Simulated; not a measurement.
# KScSe2, a composed functional: a self-consistent calculation at fixed positions

Program: an electronic-structure code (development build), plane waves with its own PAW datasets. The cell is a known structure type with other elements put in, then strained and with its atoms displaced. It was generated, and needn't be a real material.

## Input

Lengths are in Å, energies in eV and positions fractional. Keys for the starting density, mixing and convergence are left out.

```yaml
crystal:
  lattice:
    - [3.995456, -0.091496, 0.041553]
    - [-2.076966, 3.392713, -0.040778]
    - [0.131771, -2.275185, 7.390737]
  atoms:
    - { symbol: K, position: [0.050948, 0.053888, 0.012135] }
    - { symbol: Sc, position: [0.500538, 0.019786, 0.478397] }
    - { symbol: Se, position: [0.196412, 0.45899, 0.673329] }
    - { symbol: Se, position: [0.746131, 0.519351, 0.313759] }
kpoints:
  mp_grid: { grid: [3, 4, 2], shift: [0, 0, 0] }
magnetization:
  spin_polarized: false
scf:
  occupations: { method: fermi_dirac }
hamiltonian:
  pseudopotentials: { kind: paw }
  xc: { exchange: pbe, correlation: pbe, exx: { coeff: 0.142 } }
basis:
  ecutwfc: 420
```

## Result

The hybrid ran on the mesh above. Its free energy and density were then corrected to a 5×6×3 mesh, by adding the change that a PBE run showed between the two meshes.

- Free energy: -14620.3911 eV per cell, -3655.0978 eV per atom (its zero depends on the PAW datasets)
- Valence electrons: 52
- k-points at the start of the run: 14
- Spin: not polarised

Electrons near each atom are the smooth valence density's integral over a sphere (radii in Å: K 1.40, Sc 1.40, Se 1.40). The spheres may overlap, only waves up to 11 Å⁻¹ are summed, and the values aren't ionic charges.

| Atom | Electrons |
|---|---|
| K 1 | 7.87 |
| Sc 2 | 9.69 |
| Se 3 | 15.16 |
| Se 4 | 15.31 |

Long-wave Fourier components of the smooth valence density, as its integral over the cell times exp(-iG·r), in electrons:

| h k l | d, Å | Re | Im |
|---|---|---|---|
| 0 0 1 | 7.376 | -14.6 | -2.39 |
| 0 0 2 | 3.688 | -2.85 | -0.24 |
| 1 -1 0 | 3.444 | -0.48 | -0.67 |
| 1 -1 1 | 3.360 | -9.19 | -1.88 |
| 1 0 0 | 3.327 | 2.04 | -1.03 |
| 0 1 -1 | 3.312 | 4.62 | 0.46 |
| 1 0 -1 | 3.204 | -9.98 | -5.29 |
| 0 1 0 | 3.191 | -10.8 | -4.16 |
| 1 -1 -1 | 2.926 | 30.2 | 1.76 |
| 1 0 1 | 2.887 | 27.7 | 2.79 |
| 0 1 -2 | 2.876 | 26.7 | -3.42 |
| 1 -1 2 | 2.778 | 14.5 | 0.15 |
| 1 0 -2 | 2.661 | 12.3 | 2.11 |
| 0 1 1 | 2.654 | 10.2 | -0.53 |

This state isn't known to be the ground state.
